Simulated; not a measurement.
# Sr4Se4, a composed functional: a self-consistent calculation at fixed positions

Program: an electronic-structure code (development build), plane waves with its own PAW datasets. The cell is strained, with displaced atoms. It was generated, and needn't be a real material. It carries a charge of -1 e.

## Input

Lengths are in Å, energies in eV and positions fractional. Keys for the starting density, mixing and convergence are left out.

```yaml
crystal:
  lattice:
    - [-3.00231, 6.337036, 3.118676]
    - [3.166957, -3.084355, 6.233673]
    - [3.171988, 3.220563, 0.065589]
  atoms:
    - { symbol: Sr, position: [0.035289, 0.020025, 0.907194] }
    - { symbol: Sr, position: [0.007056, 0.551661, 0.462557] }
    - { symbol: Sr, position: [0.470252, 0.742145, 0.780698] }
    - { symbol: Sr, position: [0.531198, 0.25276, 0.280064] }
    - { symbol: Se, position: [0.237125, 0.389155, 0.890788] }
    - { symbol: Se, position: [0.240104, 0.871092, 0.35002] }
    - { symbol: Se, position: [0.73361, 0.104602, 0.619116] }
    - { symbol: Se, position: [0.78983, 0.627162, 0.105903] }
kpoints:
  mp_grid: { grid: [3, 3, 4], shift: [0.5, 0.5, 0.0] }
magnetization:
  spin_polarized: false
scf:
  occupations: { method: fermi_dirac, width: 0.018 }
  lower_state_search: "off"
hamiltonian:
  pseudopotentials: { kind: paw }
  xc: { exchange: { pbe: 0.12, slater: 0.88 }, correlation: lyp }
total_charge: -1
basis:
  ecutwfc: 420
```

## Result

- Free energy: -35116.0124 eV per cell, -4389.5016 eV per atom (its zero depends on the PAW datasets)
- Energy extrapolated to zero smearing: -35116.0096 eV per cell
- Valence electrons: 105
- k-points at the start of the run: 19
- Spin: not polarised

Electrons near each atom are the smooth valence density's integral over a sphere (radii in Å: Sr 1.40, Se 1.40). The spheres may overlap, only waves up to 11 Å⁻¹ are summed, and the values aren't ionic charges.

| Atom | Electrons |
|---|---|
| Sr 1 | 8.09 |
| Sr 2 | 8.18 |
| Sr 3 | 8.10 |
| Sr 4 | 8.07 |
| Se 5 | 15.08 |
| Se 6 | 15.19 |
| Se 7 | 15.07 |
| Se 8 | 15.09 |

Long-wave Fourier components of the smooth valence density, as the integral over the cell of the density times exp(-iG·r), in electrons:

| h k l | d, Å | Re | Im |
|---|---|---|---|
| 0 1 0 | 7.519 | 0.04 | 4.48 |
| 1 0 0 | 7.156 | 4.42 | -2.58 |
| 1 -1 0 | 5.717 | -6.06 | -3.43 |
| 1 1 0 | 4.776 | -0.67 | 6.00 |
| 1 0 1 | 4.346 | 2.66 | -4.40 |
| 0 0 1 | 4.272 | 2.29 | 0.58 |
| 0 1 1 | 3.836 | -3.90 | 4.34 |
| 1 -1 1 | 3.821 | -5.65 | 7.96 |
| 0 2 0 | 3.760 | 3.11 | -5.16 |
| 1 1 1 | 3.707 | -26.2 | -4.61 |
| 0 1 -1 | 3.605 | -28.5 | -2.36 |
| 1 -2 0 | 3.603 | -26.6 | 4.25 |
| 2 0 0 | 3.578 | -25.7 | -3.10 |
| 2 -1 0 | 3.480 | 8.29 | -7.20 |

This state isn't known to be the ground state.
